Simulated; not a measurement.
# CoS2H, PBE +U with spin-orbit coupling: a self-consistent calculation at fixed positions

Program: an electronic-structure code (development build), plane waves with its own PAW datasets. The cell is a known structure type with other elements put in, then strained and with its atoms displaced. It was generated, and needn't be a real material.

## Input

Lengths are in Å, energies in eV and positions fractional. Keys for the starting density, mixing and convergence are left out.

```yaml
crystal:
  lattice:
    - [3.588654, -0.00076, 0.001816]
    - [-1.794985, 3.1011, 0.001447]
    - [-1.791754, 1.038131, 5.514903]
  atoms:
    - { symbol: Co, position: [0.04608, 0.064357, 0.998411], spin: 3, spin_axis: [1.0, -0.00021, 0.00051] }
    - { symbol: S, position: [0.402602, 0.591746, 0.210235] }
    - { symbol: S, position: [0.633349, 0.463135, 0.773875] }
    - { symbol: H, position: [0.524017, 0.522516, 0.514913] }
kpoints:
  mp_grid: { grid: [6, 6, 3], shift: [0.0, 0.5, 0.0] }
magnetization:
  noncollinear: true
  spin_orbit: true
scf:
  occupations: { method: cold, width: 0.0169 }
hamiltonian:
  pseudopotentials: { kind: paw_fr }
  xc: pbe
  hubbard:
    projectors: all-electron-ortho-atomic
    sites: [{ species: Co, l: d, u_eff: 5.47 }]
basis:
  ecutwfc: 420
```

## Result

- Free energy: -6944.1151 eV per cell, -1736.0288 eV per atom (its zero depends on the PAW datasets)
- Energy extrapolated to zero smearing: -6944.1150 eV per cell
- Valence electrons: 30
- k-points at the start of the run: 108
- Spin: spinor wavefunctions
- Total spin moment of the cell: about (0.8, 0.4, -1.8) μB

Electrons near each atom are the smooth valence density's integral over a sphere (radii in Å: Co 1.39, S 1.32, H 0.66). The spheres may overlap, only waves up to 11 Å⁻¹ are summed, and the values aren't ionic charges. The spin moments are the program's own, under a smooth weight round each atom that overlaps its neighbours', so an atom can show some of a neighbour's spin and they needn't add up to the total.

| Atom | Electrons | Spin moment (x, y, z), μB |
|---|---|---|
| Co 1 | 16.59 | 0.94, 0.41, -1.96 |
| S 2 | 5.43 | -0.06, -0.02, 0.12 |
| S 3 | 5.52 | -0.04, -0.01, 0.07 |
| H 4 | 0.74 | -0.02, -0.01, 0.05 |

Eigenvalues of the Hubbard occupation matrices (spin and orbital together):

- Co 1 3d: 0.04 0.22 0.29 0.93 0.97 0.99 0.99 0.99 0.99 0.99

Long-wave Fourier components of the smooth valence density, as its integral over the cell times exp(-iG·r), in electrons:

| h k l | d, Å | Re | Im |
|---|---|---|---|
| 0 0 1 | 5.515 | 16.3 | 0.32 |
| 1 -1 -1 | 3.053 | 7.59 | 1.24 |
| 1 0 0 | 3.053 | 7.46 | -3.06 |
| 0 1 0 | 3.047 | 6.09 | -4.01 |
| 1 -1 0 | 2.908 | 14.9 | 1.53 |
| 1 0 -1 | 2.906 | 14.7 | -4.06 |
| 0 1 1 | 2.905 | 12.8 | -4.95 |
| 0 0 2 | 2.757 | 8.35 | -0.27 |
| 1 0 1 | 2.485 | 8.44 | -3.08 |
| 1 -1 -2 | 2.484 | 9.02 | 1.29 |
| 0 1 -1 | 2.479 | 8.83 | -4.10 |
| 1 -1 1 | 2.265 | 12.6 | 1.67 |
| 0 1 2 | 2.264 | 12.0 | -4.00 |
| 1 0 -2 | 2.263 | 12.0 | -3.80 |

This state isn't known to be the ground state.
